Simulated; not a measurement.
# Mn2DySi2, r2SCAN: a self-consistent calculation at fixed positions

Program: an electronic-structure code (development build), plane waves with its own PAW datasets. The cell is strained, with displaced atoms. It was generated, and needn't be a real material.

## Input

Lengths are in Å, energies in eV and positions fractional. Keys for the starting density, mixing and convergence are left out.

```yaml
crystal:
  lattice:
    - [0.010408, 4.027849, 0.010362]
    - [3.879144, 0.010408, 0.018138]
    - [1.920598, 2.005315, -5.24043]
  atoms:
    - { symbol: Mn, position: [0.745665, 0.25554, 0.488648] }
    - { symbol: Mn, position: [0.250284, 0.761226, 0.500198] }
    - { symbol: Dy, position: [0.001515, 0.989189, 0.995872] }
    - { symbol: Si, position: [0.3627, 0.368204, 0.254195] }
    - { symbol: Si, position: [0.626292, 0.616449, 0.756858] }
kpoints:
  mp_grid: { grid: [5, 5, 4], shift: [0.0, 0.0, 0.0] }
magnetization:
  spin_polarized: false
scf:
  occupations: { method: gaussian, width: 0.0534 }
  lower_state_search: standard
hamiltonian:
  pseudopotentials: { kind: paw }
  xc: r2scan
basis:
  ecutwfc: 500
```

## Result

- Free energy: -19700.5792 eV per cell, -3940.1158 eV per atom (its zero depends on the PAW datasets)
- Energy extrapolated to zero smearing: -19700.5597 eV per cell
- Valence electrons: 58
- k-points at the start of the run: 51
- Spin: not polarised

Electrons near each atom are the smooth valence density's integral over a sphere (radii in Å: Mn 1.40, Dy 1.40, Si 1.40). The spheres may overlap, only waves up to 11 Å⁻¹ are summed, and the values aren't ionic charges.

| Atom | Electrons |
|---|---|
| Mn 1 | 14.78 |
| Mn 2 | 14.79 |
| Dy 3 | 17.81 |
| Si 4 | 3.79 |
| Si 5 | 3.67 |

Long-wave Fourier components of the smooth valence density, as the integral over the cell of the density times exp(-iG·r), in electrons:

| h k l | d, Å | Re | Im |
|---|---|---|---|
| 0 0 1 | 5.255 | -9.67 | -0.50 |
| 1 0 0 | 3.768 | 11.7 | -0.23 |
| 1 0 1 | 3.755 | 13.0 | 0.30 |
| 0 1 0 | 3.650 | 12.2 | 0.83 |
| 0 1 1 | 3.628 | 10.5 | 1.33 |
| 1 1 1 | 2.801 | -6.17 | 1.20 |
| 1 -1 0 | 2.787 | -6.18 | -2.26 |
| 1 0 -1 | 2.650 | 12.1 | -0.32 |
| 1 0 2 | 2.636 | 10.7 | 0.30 |
| 0 0 2 | 2.627 | 28.7 | 2.03 |
| 0 1 -1 | 2.612 | 12.6 | 0.54 |
| 0 1 2 | 2.588 | 13.8 | 1.36 |
| 1 1 0 | 2.483 | 28.8 | -0.11 |
| 1 -1 1 | 2.465 | 28.7 | 1.26 |

This state isn't known to be the ground state. Spin polarisation was switched off, and a magnetic state may lie much lower.
